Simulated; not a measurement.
# Ca2H2Cl2, PBE: a self-consistent calculation at fixed positions

Program: an electronic-structure code (development build), plane waves with its own PAW datasets. The cell is strained, with displaced atoms. It was generated, and needn't be a real material.

## Input

Lengths are in Å, energies in eV and positions fractional. Keys for the starting density, mixing and convergence are left out.

```yaml
crystal:
  lattice:
    - [3.882396, 0.117339, 0.064361]
    - [0.117339, 3.812377, 0.078316]
    - [0.114667, 0.139528, 7.051334]
  atoms:
    - { symbol: Ca, position: [0.010295, 0.493991, 0.156304] }
    - { symbol: Ca, position: [0.495804, 0.002427, 0.853293] }
    - { symbol: H, position: [0.988168, 0.003232, 0.002805] }
    - { symbol: H, position: [0.503232, 0.511452, 0.00143] }
    - { symbol: Cl, position: [0.991338, 0.518154, 0.692673] }
    - { symbol: Cl, position: [0.516977, 0.005769, 0.302145] }
kpoints:
  mp_grid: { grid: [5, 5, 3], shift: [0.0, 0.0, 0.5] }
magnetization:
  spin_polarized: false
scf:
  occupations: { method: gaussian, width: 0.0292 }
  lower_state_search: "off"
hamiltonian:
  pseudopotentials: { kind: paw }
  xc: pbe
basis:
  ecutwfc: 420
```

## Result

- Free energy: -5833.0790 eV per cell, -972.1798 eV per atom (its zero depends on the PAW datasets)
- Energy extrapolated to zero smearing: -5833.0790 eV per cell
- Valence electrons: 36
- k-points at the start of the run: 38
- Spin: not polarised

Electrons near each atom are the smooth valence density's integral over a sphere (radii in Å: Ca 1.40, H 0.66, Cl 1.28). The spheres may overlap, only waves up to 11 Å⁻¹ are summed, and the values aren't ionic charges.

| Atom | Electrons |
|---|---|
| Ca 1 | 8.49 |
| Ca 2 | 8.50 |
| H 3 | 0.71 |
| H 4 | 0.71 |
| Cl 5 | 6.24 |
| Cl 6 | 6.25 |

Long-wave Fourier components of the smooth valence density, as its integral over the cell times exp(-iG·r), in electrons:

| h k l | d, Å | Re | Im |
|---|---|---|---|
| 0 0 1 | 7.044 | 7.87 | -0.39 |
| 1 0 0 | 3.876 | 0.01 | 0.23 |
| 0 1 0 | 3.805 | 0.03 | 0.06 |
| 0 0 2 | 3.522 | -8.88 | -0.02 |
| 1 0 1 | 3.441 | -0.44 | -2.67 |
| 0 1 1 | 3.404 | -0.29 | 1.95 |
| 1 0 -1 | 3.352 | -0.45 | 1.77 |
| 0 1 -1 | 3.295 | 1.11 | -2.51 |
| 1 1 0 | 2.800 | -15.3 | 0.69 |
| 1 1 1 | 2.649 | -2.06 | -0.01 |
| 1 0 2 | 2.648 | -0.72 | -13.4 |
| 1 -1 0 | 2.637 | -14.1 | 0.13 |
| 0 1 2 | 2.636 | 0.62 | 13.1 |
| 1 0 -2 | 2.567 | -0.21 | 12.5 |

This state isn't known to be the ground state.
